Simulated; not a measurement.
# As2Zn2CuO8, PBE: a self-consistent calculation at fixed positions

Program: an electronic-structure code (development build), plane waves with its own PAW datasets. The cell is strained, with displaced atoms. It was generated, and needn't be a real material.

## Input

Lengths are in Å, energies in eV and positions fractional. Keys for the starting density, mixing and convergence are left out.

```yaml
crystal:
  lattice:
    - [5.039215, 0.043058, -0.026168]
    - [0.433295, 6.685473, -0.066245]
    - [-2.012149, -1.778004, 4.631406]
  atoms:
    - { symbol: As, position: [0.860584, 0.278746, 0.137481] }
    - { symbol: As, position: [0.134336, 0.717124, 0.866384] }
    - { symbol: Zn, position: [0.231582, 0.183419, 0.741299] }
    - { symbol: Zn, position: [0.763053, 0.810892, 0.25838] }
    - { symbol: Cu, position: [0.502116, 0.513659, 0.506602] }
    - { symbol: O, position: [0.619851, 0.163276, 0.787351] }
    - { symbol: O, position: [0.379192, 0.843478, 0.208426] }
    - { symbol: O, position: [0.174751, 0.337434, 0.123632] }
    - { symbol: O, position: [0.814852, 0.664137, 0.879925] }
    - { symbol: O, position: [0.749044, 0.512431, 0.293166] }
    - { symbol: O, position: [0.269463, 0.482816, 0.703615] }
    - { symbol: O, position: [0.90597, 0.111513, 0.32644] }
    - { symbol: O, position: [0.110472, 0.88319, 0.637076] }
kpoints:
  mp_grid: { grid: [4, 3, 4], shift: [0.0, 0.0, 0.5] }
magnetization:
  spin_polarized: false
scf:
  occupations: { method: fermi_dirac }
  lower_state_search: "off"
hamiltonian:
  pseudopotentials: { kind: paw }
  xc: pbe
basis:
  ecutwfc: 420
```

## Result

- Free energy: -27509.7475 eV per cell, -2116.1344 eV per atom (its zero depends on the PAW datasets)
- Energy extrapolated to zero smearing: -27509.6867 eV per cell
- Valence electrons: 121
- k-points at the start of the run: 24
- Spin: not polarised

Electrons near each atom are the smooth valence density's integral over a sphere (radii in Å: As 1.40, Zn 1.40, Cu 1.40, O 0.95). The spheres may overlap, only waves up to 11 Å⁻¹ are summed, and the values aren't ionic charges.

| Atom | Electrons |
|---|---|
| As 1 | 16.79 |
| As 2 | 16.06 |
| Zn 3 | 11.81 |
| Zn 4 | 11.87 |
| Cu 5 | 18.80 |
| O 6 | 5.77 |
| O 7 | 5.78 |
| O 8 | 5.79 |
| O 9 | 5.79 |
| O 10 | 5.86 |
| O 11 | 5.78 |
| O 12 | 5.78 |
| O 13 | 5.67 |

Long-wave Fourier components of the smooth valence density, as its integral over the cell times exp(-iG·r), in electrons:

| h k l | d, Å | Re | Im |
|---|---|---|---|
| 0 1 0 | 6.221 | -16.6 | 1.42 |
| 1 0 0 | 4.641 | 5.66 | 0.23 |
| 0 0 1 | 4.604 | -0.42 | -0.29 |
| 0 1 -1 | 4.587 | 10.8 | -0.58 |
| 1 0 -1 | 4.164 | -11.0 | 2.76 |
| 1 1 -1 | 3.972 | 5.58 | 1.14 |
| 1 -1 0 | 3.865 | 13.6 | 0.79 |
| 1 1 0 | 3.590 | 14.4 | -2.34 |
| 0 1 1 | 3.186 | 7.06 | -2.62 |
| 0 2 -1 | 3.169 | -56.1 | 0.77 |
| 0 2 0 | 3.111 | -13.8 | -2.91 |
| 1 -1 -1 | 3.106 | -45.3 | -1.18 |
| 1 2 -1 | 2.878 | 17.4 | -1.90 |
| 1 -1 1 | 2.834 | -7.96 | 0.61 |

This state isn't known to be the ground state.
